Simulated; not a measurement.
# Zn2CuAs2O8, PBE: a self-consistent calculation at fixed positions

Program: an electronic-structure code (development build), plane waves with its own PAW datasets. The cell is strained, with displaced atoms. It was generated, and needn't be a real material.

## Input

Lengths are in Å, energies in eV and positions fractional. Keys for the starting density, mixing and convergence are left out.

```yaml
crystal:
  lattice:
    - [5.219975, 0.002141, -0.043144]
    - [0.485716, 6.757397, -0.040631]
    - [-2.119476, -1.794058, 4.665838]
  atoms:
    - { symbol: Zn, position: [0.233757, 0.185117, 0.742929] }
    - { symbol: Zn, position: [0.775344, 0.817478, 0.259434] }
    - { symbol: Cu, position: [0.507684, 0.495388, 0.500237] }
    - { symbol: As, position: [0.861278, 0.277566, 0.134298] }
    - { symbol: As, position: [0.145037, 0.723555, 0.868762] }
    - { symbol: O, position: [0.182156, 0.338757, 0.122289] }
    - { symbol: O, position: [0.819395, 0.653142, 0.876896] }
    - { symbol: O, position: [0.899428, 0.116355, 0.335321] }
    - { symbol: O, position: [0.103932, 0.886207, 0.661829] }
    - { symbol: O, position: [0.649648, 0.164546, 0.755557] }
    - { symbol: O, position: [0.358616, 0.835728, 0.247818] }
    - { symbol: O, position: [0.749677, 0.526449, 0.275913] }
    - { symbol: O, position: [0.246127, 0.473713, 0.718813] }
kpoints:
  mp_grid: { grid: [4, 3, 4], shift: [0.5, 0.5, 0.0] }
magnetization:
  spin_polarized: false
scf:
  occupations: { method: fermi_dirac }
  lower_state_search: "off"
hamiltonian:
  pseudopotentials: { kind: paw }
  xc: pbe
basis:
  ecutwfc: 420
```

## Result

- Free energy: -27509.2128 eV per cell, -2116.0933 eV per atom (its zero depends on the PAW datasets)
- Energy extrapolated to zero smearing: -27509.1535 eV per cell
- Valence electrons: 121
- k-points at the start of the run: 24
- Spin: not polarised

Electrons near each atom are the smooth valence density's integral over a sphere (radii in Å: Zn 1.40, Cu 1.40, As 1.40, O 0.95). The spheres may overlap, only waves up to 11 Å⁻¹ are summed, and the values aren't ionic charges.

| Atom | Electrons |
|---|---|
| Zn 1 | 11.45 |
| Zn 2 | 11.46 |
| Cu 3 | 18.37 |
| As 4 | 15.78 |
| As 5 | 15.62 |
| O 6 | 5.70 |
| O 7 | 5.68 |
| O 8 | 5.72 |
| O 9 | 5.70 |
| O 10 | 5.61 |
| O 11 | 5.60 |
| O 12 | 5.73 |
| O 13 | 5.73 |

Long-wave Fourier components of the smooth valence density, as its integral over the cell times exp(-iG·r), in electrons:

| h k l | d, Å | Re | Im |
|---|---|---|---|
| 0 1 0 | 6.291 | -16.4 | -0.80 |
| 1 0 0 | 4.773 | 7.84 | 0.49 |
| 0 0 1 | 4.638 | -0.97 | -0.18 |
| 0 1 -1 | 4.626 | 7.70 | 0.52 |
| 1 0 -1 | 4.292 | -8.70 | -0.29 |
| 1 1 -1 | 4.078 | 4.80 | 0.01 |
| 1 -1 0 | 3.967 | 13.1 | -1.16 |
| 1 1 0 | 3.657 | 16.3 | -0.56 |
| 0 1 1 | 3.215 | 6.46 | 0.08 |
| 0 2 -1 | 3.202 | -52.8 | -1.51 |
| 1 -1 -1 | 3.179 | -42.8 | 1.49 |
| 0 2 0 | 3.146 | -13.9 | 0.96 |
| 1 2 -1 | 2.929 | 15.7 | -0.25 |
| 1 -1 1 | 2.873 | -7.64 | 0.64 |

This state isn't known to be the ground state.
